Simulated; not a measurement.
# Mn2Si4Mo4, PBE: a self-consistent calculation at fixed positions

Program: an electronic-structure code (development build), plane waves with its own PAW datasets. The cell is a known structure type with other elements put in, at an estimated volume. It was generated, and needn't be a real material.

## Input

Lengths are in Å, energies in eV and positions fractional. Keys for the starting density, mixing and convergence are left out.

```yaml
crystal:
  lattice:
    - [6.298569, 0.0, 0.0]
    - [0.0, 6.298569, 0.0]
    - [0.0, 0.0, 3.439938]
  atoms:
    - { symbol: Mn, position: [0.0, 0.0, 0.0] }
    - { symbol: Mn, position: [0.5, 0.5, 0.0] }
    - { symbol: Si, position: [0.39, 0.89, 0.0] }
    - { symbol: Si, position: [0.11, 0.39, 0.0] }
    - { symbol: Si, position: [0.61, 0.11, 0.0] }
    - { symbol: Si, position: [0.89, 0.61, 0.0] }
    - { symbol: Mo, position: [0.18, 0.68, 0.5] }
    - { symbol: Mo, position: [0.32, 0.18, 0.5] }
    - { symbol: Mo, position: [0.82, 0.32, 0.5] }
    - { symbol: Mo, position: [0.68, 0.82, 0.5] }
kpoints:
  mp_grid: { grid: [3, 3, 5], shift: [0.5, 0.5, 0.5] }
magnetization:
  spin_polarized: false
scf:
  occupations: { method: fermi_dirac }
  lower_state_search: "off"
hamiltonian:
  pseudopotentials: { kind: paw }
  xc: pbe
basis:
  ecutwfc: 420
```

## Result

- Free energy: -30164.4648 eV per cell, -3016.4465 eV per atom (its zero depends on the PAW datasets)
- Energy extrapolated to zero smearing: -30164.2747 eV per cell
- Valence electrons: 102
- k-points at the start of the run: 9
- Spin: not polarised

Electrons near each atom are the smooth valence density's integral over a sphere (radii in Å: Mn 1.40, Si 1.40, Mo 1.40). The spheres may overlap, only waves up to 11 Å⁻¹ are summed, and the values aren't ionic charges.

| Atom | Electrons |
|---|---|
| Mn 1 | 14.67 |
| Mn 2 | 14.67 |
| Si 3 | 4.44 |
| Si 4 | 4.44 |
| Si 5 | 4.44 |
| Si 6 | 4.44 |
| Mo 7 | 12.83 |
| Mo 8 | 12.83 |
| Mo 9 | 12.83 |
| Mo 10 | 12.83 |

Long-wave Fourier components of the smooth valence density, as its integral over the cell times exp(-iG·r), in electrons:

| h k l | d, Å | Re | Im |
|---|---|---|---|
| 1 1 0 | 4.454 | 12.1 | 0.00 |
| 1 -1 0 | 4.454 | 12.1 | 0.00 |
| 0 0 1 | 3.440 | -6.43 | 0.00 |
| 0 2 0 | 3.149 | 1.92 | 0.00 |
| 2 0 0 | 3.149 | 1.92 | 0.00 |
| 1 2 0 | 2.817 | -17.8 | 0.00 |
| 1 -2 0 | 2.817 | 17.8 | 0.00 |
| 2 1 0 | 2.817 | 17.8 | 0.00 |
| 2 -1 0 | 2.817 | -17.8 | 0.00 |
| 1 1 1 | 2.722 | 22.5 | 0.00 |
| 1 1 -1 | 2.722 | 22.5 | 0.00 |
| 1 -1 1 | 2.722 | 22.5 | 0.00 |
| 1 -1 -1 | 2.722 | 22.5 | 0.00 |
| 0 2 1 | 2.323 | 31.7 | 0.00 |

This state isn't known to be the ground state.
